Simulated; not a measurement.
# KAs2Li, a composed functional: a self-consistent calculation at fixed positions

Program: an electronic-structure code (development build), plane waves with its own PAW datasets. The cell is a known structure type with other elements put in, at an estimated volume, with no exact symmetry. It was generated, and needn't be a real material.

## Input

Lengths are in Å, energies in eV and positions fractional. Keys for the starting density, mixing and convergence are left out.

```yaml
crystal:
  lattice:
    - [-0.07276964, 3.3355384, 3.31348909]
    - [3.39416583, -0.06801767, 3.30873712]
    - [3.51974802, 3.4563696, -0.19359985]
  atoms:
    - { symbol: K, position: [0.448943, 0.480709, 0.525108] }
    - { symbol: As, position: [0.292807, 0.270114, 0.191976] }
    - { symbol: As, position: [0.703591, 0.765435, 0.78519] }
    - { symbol: Li, position: [0.953215, 0.980821, 0.98067] }
kpoints:
  mp_grid: { grid: [5, 5, 4], shift: [0.5, 0.0, 0.0] }
magnetization:
  spin_polarized: false
scf:
  occupations: { method: fermi_dirac, width: 0.0148 }
  lower_state_search: "off"
hamiltonian:
  pseudopotentials: { kind: paw }
  xc: { exchange: { pbe: 0.37, rpbe: 0.63 }, correlation: lyp }
basis:
  ecutwfc: 420
```

## Result

- Free energy: -11465.5322 eV per cell, -2866.3830 eV per atom (its zero depends on the PAW datasets)
- Energy extrapolated to zero smearing: -11465.5307 eV per cell
- Valence electrons: 42
- k-points at the start of the run: 51
- Spin: not polarised

Electrons near each atom are the smooth valence density's integral over a sphere (radii in Å: K 1.40, As 1.40, Li 1.40). The spheres may overlap, only waves up to 11 Å⁻¹ are summed, and the values aren't ionic charges.

| Atom | Electrons |
|---|---|
| K 1 | 8.09 |
| As 2 | 13.87 |
| As 3 | 13.87 |
| Li 4 | 2.68 |

Long-wave Fourier components of the smooth valence density, as its integral over the cell times exp(-iG·r), in electrons:

| h k l | d, Å | Re | Im |
|---|---|---|---|
| 0 0 1 | 4.145 | 2.72 | 1.78 |
| 1 0 0 | 3.954 | -10.3 | -1.39 |
| 0 1 0 | 3.951 | -4.39 | -0.45 |
| 1 1 1 | 3.844 | -4.02 | -0.61 |
| 0 1 1 | 3.489 | -13.5 | 1.13 |
| 1 0 1 | 3.426 | -14.3 | -0.08 |
| 1 1 0 | 3.400 | -13.8 | 5.30 |
| 1 0 -1 | 2.507 | 20.1 | 1.32 |
| 0 1 -1 | 2.482 | 22.0 | -1.92 |
| 1 1 2 | 2.460 | 21.9 | 2.23 |
| 1 -1 0 | 2.429 | 21.8 | 3.10 |
| 1 2 1 | 2.369 | 21.4 | 0.17 |
| 2 1 1 | 2.350 | 20.1 | 3.08 |
| 0 1 2 | 2.148 | -10.1 | 0.92 |

This state isn't known to be the ground state.
